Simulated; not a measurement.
# As2Al2H9Cs2, a composed functional: a self-consistent calculation at fixed positions

Program: an electronic-structure code (development build), plane waves with its own PAW datasets. The cell is a known structure type with other elements put in, at an estimated volume. It was generated, and needn't be a real material.

## Input

Lengths are in Å, energies in eV and positions fractional. Keys for the starting density, mixing and convergence are left out.

```yaml
crystal:
  lattice:
    - [7.15525, 0.0, 0.0]
    - [-0.734844, 8.082436, 0.0]
    - [-1.558549, -1.621878, 4.434172]
  atoms:
    - { symbol: As, position: [0.8555, 0.2769, 0.1248] }
    - { symbol: As, position: [0.1445, 0.7231, 0.8752] }
    - { symbol: Al, position: [0.7241, 0.4694, 0.6738] }
    - { symbol: Al, position: [0.2759, 0.5306, 0.3262] }
    - { symbol: H, position: [0.79, 0.2812, 0.436] }
    - { symbol: H, position: [0.21, 0.7188, 0.564] }
    - { symbol: H, position: [0.772, 0.1098, 0.878] }
    - { symbol: H, position: [0.228, 0.8902, 0.122] }
    - { symbol: H, position: [0.762, 0.432, 0.041] }
    - { symbol: H, position: [0.238, 0.568, 0.959] }
    - { symbol: H, position: [0.913, 0.6721, 0.792] }
    - { symbol: H, position: [0.087, 0.3279, 0.208] }
    - { symbol: H, position: [0.5, 0.5, 0.5] }
    - { symbol: Cs, position: [0.7033, 0.8477, 0.2835] }
    - { symbol: Cs, position: [0.2967, 0.1523, 0.7165] }
kpoints:
  mp_grid: { grid: [3, 3, 4], shift: [0.0, 0.0, 0.5] }
magnetization:
  spin_polarized: false
scf:
  occupations: { method: fermi_dirac }
  lower_state_search: "off"
hamiltonian:
  pseudopotentials: { kind: paw }
  xc: { exchange: { rpw86: 0.57, b88: 0.43 }, correlation: pbe }
basis:
  ecutwfc: 420
```

## Result

- Free energy: -22407.6717 eV per cell, -1493.8448 eV per atom (its zero depends on the PAW datasets)
- Energy extrapolated to zero smearing: -22407.5714 eV per cell
- Valence electrons: 63
- k-points at the start of the run: 18
- Spin: not polarised

Electrons near each atom are the smooth valence density's integral over a sphere (radii in Å: As 1.40, Al 1.40, H 0.66, Cs 1.40). The spheres may overlap, only waves up to 11 Å⁻¹ are summed, and the values aren't ionic charges.

| Atom | Electrons |
|---|---|
| As 1 | 14.63 |
| As 2 | 14.63 |
| Al 3 | 2.25 |
| Al 4 | 2.25 |
| H 5 | 0.65 |
| H 6 | 0.65 |
| H 7 | 0.75 |
| H 8 | 0.75 |
| H 9 | 0.70 |
| H 10 | 0.70 |
| H 11 | 0.71 |
| H 12 | 0.71 |
| H 13 | 0.76 |
| Cs 14 | 6.68 |
| Cs 15 | 6.68 |

Long-wave Fourier components of the smooth valence density, as its integral over the cell times exp(-iG·r), in electrons:

| h k l | d, Å | Re | Im |
|---|---|---|---|
| 0 1 0 | 7.591 | -3.38 | 0.00 |
| 1 0 0 | 6.654 | 13.5 | 0.00 |
| 1 -1 0 | 5.596 | -17.9 | 0.00 |
| 0 1 -1 | 4.574 | 7.14 | 0.00 |
| 1 1 0 | 4.567 | 10.5 | 0.00 |
| 1 0 -1 | 4.509 | -7.25 | 0.00 |
| 0 0 1 | 4.434 | 14.7 | 0.00 |
| 1 1 -1 | 4.298 | 21.2 | 0.00 |
| 0 2 0 | 3.795 | -22.9 | 0.00 |
| 1 -2 0 | 3.628 | -1.08 | 0.00 |
| 1 -1 -1 | 3.559 | -30.9 | 0.00 |
| 0 2 -1 | 3.547 | -28.0 | 0.00 |
| 1 -1 1 | 3.397 | -0.18 | 0.00 |
| 0 1 1 | 3.359 | -12.6 | 0.00 |

This state isn't known to be the ground state.
